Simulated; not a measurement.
# KO2Lu, r2SCAN with spin-orbit coupling: a self-consistent calculation at fixed positions

Program: an electronic-structure code (development build), plane waves with its own PAW datasets. The cell is a known structure type with other elements put in, then strained and with its atoms displaced. It was generated, and needn't be a real material.

## Input

Lengths are in Å, energies in eV and positions fractional. Keys for the starting density, mixing and convergence are left out.

```yaml
crystal:
  lattice:
    - [3.27785, -0.00831, -0.010893]
    - [-1.646121, 2.835237, -0.018725]
    - [-0.014871, -1.937782, 6.240949]
  atoms:
    - { symbol: K, position: [0.997632, 0.995332, 0.981323] }
    - { symbol: O, position: [0.236499, 0.47951, 0.718077] }
    - { symbol: O, position: [0.783167, 0.518547, 0.273883] }
    - { symbol: Lu, position: [0.504885, 0.996888, 0.491928] }
kpoints:
  mp_grid: { grid: [6, 7, 3], shift: [0.5, 0.5, 0.5] }
magnetization:
  noncollinear: true
  spin_orbit: true
scf:
  occupations: { method: fermi_dirac }
hamiltonian:
  pseudopotentials: { kind: paw_fr }
  xc: r2scan
basis:
  ecutwfc: 500
```

## Result

- Free energy: -17403.9735 eV per cell, -4350.9934 eV per atom (its zero depends on the PAW datasets)
- Energy extrapolated to zero smearing: -17403.9735 eV per cell
- Valence electrons: 46
- k-points at the start of the run: 63
- Spin: spinor wavefunctions, with every site's spin moment under 0.01 μB

Electrons near each atom are the smooth valence density's integral over a sphere (radii in Å: K 1.40, O 0.95, Lu 1.40). The spheres may overlap, only waves up to 11 Å⁻¹ are summed, and the values aren't ionic charges.

| Atom | Electrons |
|---|---|
| K 1 | 8.02 |
| O 2 | 5.70 |
| O 3 | 5.69 |
| Lu 4 | 22.98 |

Long-wave Fourier components of the smooth valence density, as its integral over the cell times exp(-iG·r), in electrons:

| h k l | d, Å | Re | Im |
|---|---|---|---|
| 0 0 1 | 6.224 | -16.8 | -0.29 |
| 0 0 2 | 3.112 | 13.7 | 2.54 |
| 1 -1 0 | 2.809 | -11.9 | 0.78 |
| 0 1 -1 | 2.806 | -11.3 | 0.09 |
| 1 0 0 | 2.793 | -10.4 | 0.49 |
| 1 -1 1 | 2.722 | 12.4 | 0.83 |
| 1 0 -1 | 2.719 | 12.2 | -1.05 |
| 0 1 0 | 2.696 | 12.3 | 0.40 |
| 0 1 -2 | 2.439 | 26.5 | -2.38 |
| 1 -1 -1 | 2.425 | 26.5 | -2.74 |
| 1 0 1 | 2.405 | 26.1 | 0.55 |
| 1 0 -2 | 2.271 | -9.03 | 0.92 |
| 1 -1 2 | 2.265 | -7.96 | 0.01 |
| 0 1 1 | 2.238 | -8.36 | -0.41 |

This state isn't known to be the ground state.
